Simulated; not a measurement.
# BrI2NLi6, PBE: a self-consistent calculation at fixed positions

Program: an electronic-structure code (development build), plane waves with its own PAW datasets. The cell is a slab in vacuum. It was generated, and needn't be a real material.

## Input

Lengths are in Å, energies in eV and positions fractional. Keys for the starting density, mixing and convergence are left out.

```yaml
crystal:
  lattice:
    - [6.599329, 0.0, 0.0]
    - [3.40541, 5.688854, 0.0]
    - [0.0, 0.0, 21.65143707]
  atoms:
    - { symbol: Br, position: [0.189319, 0.234056, 0.52544367] }
    - { symbol: I, position: [0.849808, 0.863026, 0.45642355] }
    - { symbol: I, position: [0.533529, 0.527929, 0.59390377] }
    - { symbol: "N", position: [0.521884, 0.534699, 0.39258364] }
    - { symbol: Li, position: [0.421011, 0.792106, 0.44257861] }
    - { symbol: Li, position: [0.419306, 0.380652, 0.44106913] }
    - { symbol: Li, position: [0.966507, 0.581534, 0.60741636] }
    - { symbol: Li, position: [0.995541, 0.967351, 0.60094007] }
    - { symbol: Li, position: [0.77904, 0.399389, 0.43951955] }
    - { symbol: Li, position: [0.572572, 0.993944, 0.6008993] }
kpoints:
  mp_grid: { grid: [3, 3, 1], shift: [0.5, 0.5, 0.0] }
magnetization:
  spin_polarized: false
scf:
  occupations: { method: fermi_dirac }
  lower_state_search: "off"
hamiltonian:
  pseudopotentials: { kind: paw }
  xc: pbe
efield:
  axis: 3
  dipole_correction: true
basis:
  ecutwfc: 420
```

## Result

- Free energy: -19423.7304 eV per cell, -1942.3730 eV per atom (its zero depends on the PAW datasets)
- Energy extrapolated to zero smearing: -19423.5395 eV per cell
- Valence electrons: 64
- k-points at the start of the run: 5
- Spin: not polarised

Electrons near each atom are the smooth valence density's integral over a sphere (radii in Å: Br 1.40, I 1.40, N 1.02, Li 1.40). The spheres may overlap, only waves up to 11 Å⁻¹ are summed, and the values aren't ionic charges.

| Atom | Electrons |
|---|---|
| Br 1 | 6.09 |
| I 2 | 15.06 |
| I 3 | 15.07 |
| N 4 | 4.57 |
| Li 5 | 2.95 |
| Li 6 | 3.01 |
| Li 7 | 2.43 |
| Li 8 | 2.35 |
| Li 9 | 3.10 |
| Li 10 | 2.40 |

Long-wave Fourier components of the smooth valence density, as its integral over the cell times exp(-iG·r), in electrons:

| h k l | d, Å | Re | Im |
|---|---|---|---|
| 0 0 1 | 21.651 | -56.1 | 4.80 |
| 0 0 2 | 10.826 | 35.7 | -6.12 |
| 0 0 3 | 7.217 | -11.3 | 2.60 |
| 1 1 0 | 5.754 | 10.1 | 4.69 |
| 0 1 0 | 5.689 | -9.48 | 10.4 |
| 1 0 0 | 5.662 | -9.68 | 12.3 |
| 1 1 1 | 5.561 | -3.23 | -2.54 |
| 1 1 -1 | 5.561 | -11.1 | -7.61 |
| 0 1 1 | 5.502 | 8.17 | -13.7 |
| 0 1 -1 | 5.502 | 4.93 | -4.18 |
| 1 0 1 | 5.478 | 8.47 | -14.6 |
| 1 0 -1 | 5.478 | 5.12 | -6.88 |
| 0 0 4 | 5.413 | -8.72 | 4.58 |
| 1 1 2 | 5.081 | -7.60 | 1.71 |

This state isn't known to be the ground state.
